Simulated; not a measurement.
# Au4In4Y4, PBE: a self-consistent calculation at fixed positions

Program: an electronic-structure code (development build), plane waves with its own PAW datasets. The cell is a known structure type with other elements put in, at an estimated volume. It was generated, and needn't be a real material.

## Input

Lengths are in Å, energies in eV and positions fractional. Keys for the starting density, mixing and convergence are left out.

```yaml
crystal:
  lattice:
    - [7.391785, 0.0, 0.0]
    - [0.0, 4.414895, 0.0]
    - [0.0, 0.0, 8.43518]
  atoms:
    - { symbol: Au, position: [0.1417, 0.25, 0.0623] }
    - { symbol: Au, position: [0.3583, 0.75, 0.5623] }
    - { symbol: Au, position: [0.6417, 0.25, 0.4377] }
    - { symbol: Au, position: [0.8583, 0.75, 0.9377] }
    - { symbol: In, position: [0.2717, 0.25, 0.3741] }
    - { symbol: In, position: [0.2283, 0.75, 0.8741] }
    - { symbol: In, position: [0.7717, 0.25, 0.1259] }
    - { symbol: In, position: [0.7283, 0.75, 0.6259] }
    - { symbol: "Y", position: [0.0348, 0.25, 0.6771] }
    - { symbol: "Y", position: [0.4652, 0.75, 0.1771] }
    - { symbol: "Y", position: [0.5348, 0.25, 0.8229] }
    - { symbol: "Y", position: [0.9652, 0.75, 0.3229] }
kpoints:
  mp_grid: { grid: [3, 4, 2], shift: [0.5, 0.0, 0.5] }
magnetization:
  spin_polarized: false
scf:
  occupations: { method: fermi_dirac }
  lower_state_search: "off"
hamiltonian:
  pseudopotentials: { kind: paw }
  xc: pbe
basis:
  ecutwfc: 420
```

## Result

- Free energy: -90390.1505 eV per cell, -7532.5125 eV per atom (its zero depends on the PAW datasets)
- Energy extrapolated to zero smearing: -90390.0061 eV per cell
- Valence electrons: 172
- k-points at the start of the run: 6
- Spin: not polarised

Electrons near each atom are the smooth valence density's integral over a sphere (radii in Å: Au 1.40, In 1.40, Y 1.40). The spheres may overlap, only waves up to 11 Å⁻¹ are summed, and the values aren't ionic charges.

| Atom | Electrons |
|---|---|
| Au 1 | 17.87 |
| Au 2 | 17.87 |
| Au 3 | 17.87 |
| Au 4 | 17.87 |
| In 5 | 11.70 |
| In 6 | 11.70 |
| In 7 | 11.70 |
| In 8 | 11.70 |
| Y 9 | 8.82 |
| Y 10 | 8.82 |
| Y 11 | 8.82 |
| Y 12 | 8.82 |

Long-wave Fourier components of the smooth valence density, as the integral over the cell of the density times exp(-iG·r), in electrons:

| h k l | d, Å | Re | Im |
|---|---|---|---|
| 1 0 1 | 5.559 | 27.5 | 0.00 |
| 1 0 -1 | 5.559 | 27.5 | 0.00 |
| 0 0 2 | 4.218 | 24.0 | 0.00 |
| 0 1 1 | 3.912 | -23.7 | 0.00 |
| 0 1 -1 | 3.912 | 23.7 | 0.00 |
| 2 0 0 | 3.696 | -22.3 | 0.00 |
| 1 0 2 | 3.663 | 0.83 | 0.00 |
| 1 0 -2 | 3.663 | -0.83 | 0.00 |
| 1 1 1 | 3.457 | -11.7 | 0.00 |
| 1 1 -1 | 3.457 | -11.7 | 0.00 |
| 1 -1 1 | 3.457 | 11.7 | 0.00 |
| 1 -1 -1 | 3.457 | 11.7 | 0.00 |
| 2 0 1 | 3.385 | -3.85 | 0.00 |
| 2 0 -1 | 3.385 | 3.85 | 0.00 |

This state isn't known to be the ground state.
